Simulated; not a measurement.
# Cr2S2, PBE: a self-consistent calculation at fixed positions

Program: an electronic-structure code (development build), plane waves with its own PAW datasets. The cell is a known structure type with other elements put in, at an estimated volume. It was generated, and needn't be a real material.

## Input

Lengths are in Å, energies in eV and positions fractional. Keys for the starting density, mixing and convergence are left out.

```yaml
crystal:
  lattice:
    - [5.09616747, 2.54808373, 2.54808373]
    - [2.54808373, 5.09616747, 2.54808373]
    - [2.54808373, 2.54808373, 5.09616747]
  atoms:
    - { symbol: Cr, position: [0.0, 0.0, 0.0], spin: 3.0 }
    - { symbol: Cr, position: [0.5, 0.5, 0.5], spin: 3.0 }
    - { symbol: S, position: [0.25, 0.25, 0.25] }
    - { symbol: S, position: [0.75, 0.75, 0.75] }
kpoints:
  mp_grid: { grid: [6, 6, 6], shift: [0.0, 0.0, 0.0] }
magnetization:
  spin_polarized: true
scf:
  occupations: { method: fermi_dirac }
hamiltonian:
  pseudopotentials: { kind: paw }
  xc: pbe
basis:
  ecutwfc: 420
```

## Result

- Free energy: -8561.3649 eV per cell, -2140.3412 eV per atom (its zero depends on the PAW datasets)
- Energy extrapolated to zero smearing: -8561.3328 eV per cell
- Valence electrons: 40
- k-points at the start of the run: 32
- Spin: collinear
- Total spin moment of the cell: about 7.7 μB

Electrons near each atom are the smooth valence density's integral over a sphere (radii in Å: Cr 1.40, S 1.32). The spheres may overlap, only waves up to 11 Å⁻¹ are summed, and the values aren't ionic charges. The spin moments are the program's own, from other spheres that don't overlap.

| Atom | Electrons | Spin moment, μB |
|---|---|---|
| Cr 1 | 13.10 | 3.41 |
| Cr 2 | 13.10 | 3.41 |
| S 3 | 5.47 | -0.01 |
| S 4 | 5.47 | -0.01 |

Long-wave Fourier components of the smooth valence density, as the integral over the cell of the density times exp(-iG·r), in electrons:

| h k l | d, Å | Re | Im |
|---|---|---|---|
| 1 1 0 | 2.942 | 13.4 | 0.00 |
| 0 1 1 | 2.942 | 13.4 | 0.00 |
| 1 0 1 | 2.942 | 13.4 | 0.00 |
| 2 2 2 | 2.942 | 13.4 | 0.00 |
| 1 1 2 | 2.548 | 20.4 | 0.00 |
| 1 2 1 | 2.548 | 20.4 | 0.00 |
| 2 1 1 | 2.548 | 20.4 | 0.00 |
| 1 0 -1 | 1.802 | 12.7 | 0.00 |
| 0 1 -1 | 1.802 | 12.7 | 0.00 |
| 1 -1 0 | 1.802 | 12.7 | 0.00 |
| 2 3 3 | 1.802 | 12.7 | 0.00 |
| 3 3 2 | 1.802 | 12.7 | 0.00 |
| 3 2 3 | 1.802 | 12.7 | 0.00 |
| 0 0 2 | 1.537 | 9.48 | 0.00 |

This state isn't known to be the ground state.
